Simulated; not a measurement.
# RbPb, r2SCAN: a self-consistent calculation at fixed positions

Program: an electronic-structure code (development build), plane waves with its own PAW datasets. The cell is a known structure type with other elements put in, then strained and with its atoms displaced. It was generated, and needn't be a real material.

## Input

Lengths are in Å, energies in eV and positions fractional. Keys for the starting density, mixing and convergence are left out.

```yaml
crystal:
  lattice:
    - [-0.033707, 3.468989, 3.435007]
    - [3.379491, -0.002651, 3.40395]
    - [3.40925, 3.467692, -0.03241]
  atoms:
    - { symbol: Rb, position: [0.059516, 0.000203, 0.90741] }
    - { symbol: Pb, position: [0.491681, 0.510912, 0.505136] }
kpoints:
  mp_grid: { grid: [5, 5, 5], shift: [0.5, 0.5, 0.5] }
magnetization:
  spin_polarized: false
scf:
  occupations: { method: cold, width: 0.0622 }
  lower_state_search: "off"
hamiltonian:
  pseudopotentials: { kind: paw }
  xc: r2scan
basis:
  ecutwfc: 500
```

## Result

- Free energy: -15197.4520 eV per cell, -7598.7260 eV per atom (its zero depends on the PAW datasets)
- Energy extrapolated to zero smearing: -15197.4521 eV per cell
- Valence electrons: 23
- k-points at the start of the run: 63
- Spin: not polarised

Electrons near each atom are the smooth valence density's integral over a sphere (radii in Å: Rb 1.40, Pb 1.40). The spheres may overlap, only waves up to 11 Å⁻¹ are summed, and the values aren't ionic charges.

| Atom | Electrons |
|---|---|
| Rb 1 | 7.54 |
| Pb 2 | 11.99 |

Long-wave Fourier components of the smooth valence density, as the integral over the cell of the density times exp(-iG·r), in electrons:

| h k l | d, Å | Re | Im |
|---|---|---|---|
| 1 0 0 | 3.996 | -4.34 | -2.53 |
| 0 0 1 | 3.994 | -4.86 | 3.35 |
| 0 1 0 | 3.948 | -3.92 | 0.65 |
| 1 1 1 | 3.944 | -4.09 | 1.59 |
| 1 0 1 | 3.470 | 13.3 | 1.16 |
| 1 1 0 | 3.435 | 12.9 | -1.88 |
| 0 1 1 | 3.411 | 12.4 | 1.72 |
| 1 0 -1 | 2.443 | 7.55 | -1.99 |
| 0 1 -1 | 2.442 | 8.32 | -1.88 |
| 2 1 1 | 2.441 | 8.83 | -0.48 |
| 1 -1 0 | 2.434 | 8.56 | -0.40 |
| 1 1 2 | 2.431 | 7.91 | 1.66 |
| 1 2 1 | 2.398 | 8.56 | -0.07 |
| 2 0 1 | 2.091 | -2.49 | -0.69 |

This state isn't known to be the ground state.
